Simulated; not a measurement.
# Ge3Rh3Ho3, PBE +U: a self-consistent calculation at fixed positions

Program: an electronic-structure code (development build), plane waves with its own PAW datasets. The cell is a known structure type with other elements put in, then strained and with its atoms displaced. It was generated, and needn't be a real material.

## Input

Lengths are in Å, energies in eV and positions fractional. Keys for the starting density, mixing and convergence are left out.

```yaml
crystal:
  lattice:
    - [3.600015, 6.333002, 0.000931]
    - [-3.657687, 6.366299, 0.085126]
    - [-0.042081, 0.024833, 3.611369]
  atoms:
    - { symbol: Ge, position: [0.770393, 0.240581, 0.47] }
    - { symbol: Ge, position: [0.253587, 0.014359, 0.461404] }
    - { symbol: Ge, position: [0.00513, 0.733179, 0.6374] }
    - { symbol: Rh, position: [0.020699, 0.027147, 0.94837] }
    - { symbol: Ho, position: [0.356083, 0.607734, 0.969866] }
    - { symbol: Ho, position: [0.572942, 0.006594, 0.050592] }
    - { symbol: Ho, position: [0.025943, 0.398016, 0.024837] }
    - { symbol: Rh, position: [0.352926, 0.317927, 0.462282] }
    - { symbol: Rh, position: [0.700708, 0.680875, 0.466945] }
kpoints:
  mp_grid: { grid: [3, 3, 5], shift: [0.5, 0.0, 0.5] }
magnetization:
  spin_polarized: false
scf:
  occupations: { method: fermi_dirac }
hamiltonian:
  pseudopotentials: { kind: paw }
  xc: pbe
  hubbard:
    projectors: all-electron-ortho-atomic
    sites: [{ species: Ho, l: f, u_eff: 4.66 }]
basis:
  ecutwfc: 420
```

## Result

- Free energy: -66041.8212 eV per cell, -7337.9801 eV per atom (its zero depends on the PAW datasets)
- Energy extrapolated to zero smearing: -66041.6551 eV per cell
- Valence electrons: 156
- k-points at the start of the run: 23
- Spin: not polarised

Electrons near each atom are the smooth valence density's integral over a sphere (radii in Å: Ge 1.40, Rh 1.40, Ho 1.40). The spheres may overlap, only waves up to 11 Å⁻¹ are summed, and the values aren't ionic charges.

| Atom | Electrons |
|---|---|
| Ge 1 | 13.01 |
| Ge 2 | 13.24 |
| Ge 3 | 13.17 |
| Rh 4 | 16.64 |
| Ho 5 | 19.11 |
| Ho 6 | 19.22 |
| Ho 7 | 19.19 |
| Rh 8 | 16.51 |
| Rh 9 | 16.34 |

Eigenvalues of the Hubbard occupation matrices (for one spin):

- Ho 5 4f: 0.01 0.23 0.99 1.00 1.00 1.00 1.00
- Ho 6 4f: 0.02 0.20 1.00 1.00 1.00 1.00 1.00
- Ho 7 4f: 0.02 0.20 0.99 1.00 1.00 1.00 1.00

Long-wave Fourier components of the smooth valence density, as its integral over the cell times exp(-iG·r), in electrons:

| h k l | d, Å | Re | Im |
|---|---|---|---|
| 1 1 0 | 6.349 | -8.49 | 2.31 |
| 0 1 0 | 6.324 | 3.45 | -4.04 |
| 1 0 0 | 6.276 | 5.41 | -9.54 |
| 1 2 0 | 3.670 | 1.88 | -4.42 |
| 2 1 0 | 3.642 | 13.1 | -21.6 |
| 1 -1 0 | 3.628 | 0.70 | 9.34 |
| 0 0 1 | 3.610 | 4.23 | -2.20 |
| 2 2 0 | 3.175 | 22.7 | 0.64 |
| 0 1 1 | 3.172 | -11.0 | -0.23 |
| 0 2 0 | 3.162 | 7.02 | -10.4 |
| 1 1 1 | 3.157 | -3.05 | 14.3 |
| 1 0 -1 | 3.148 | 2.28 | -23.5 |
| 2 0 0 | 3.138 | 7.34 | 1.69 |
| 1 1 -1 | 3.120 | 12.3 | -10.9 |

This state isn't known to be the ground state.
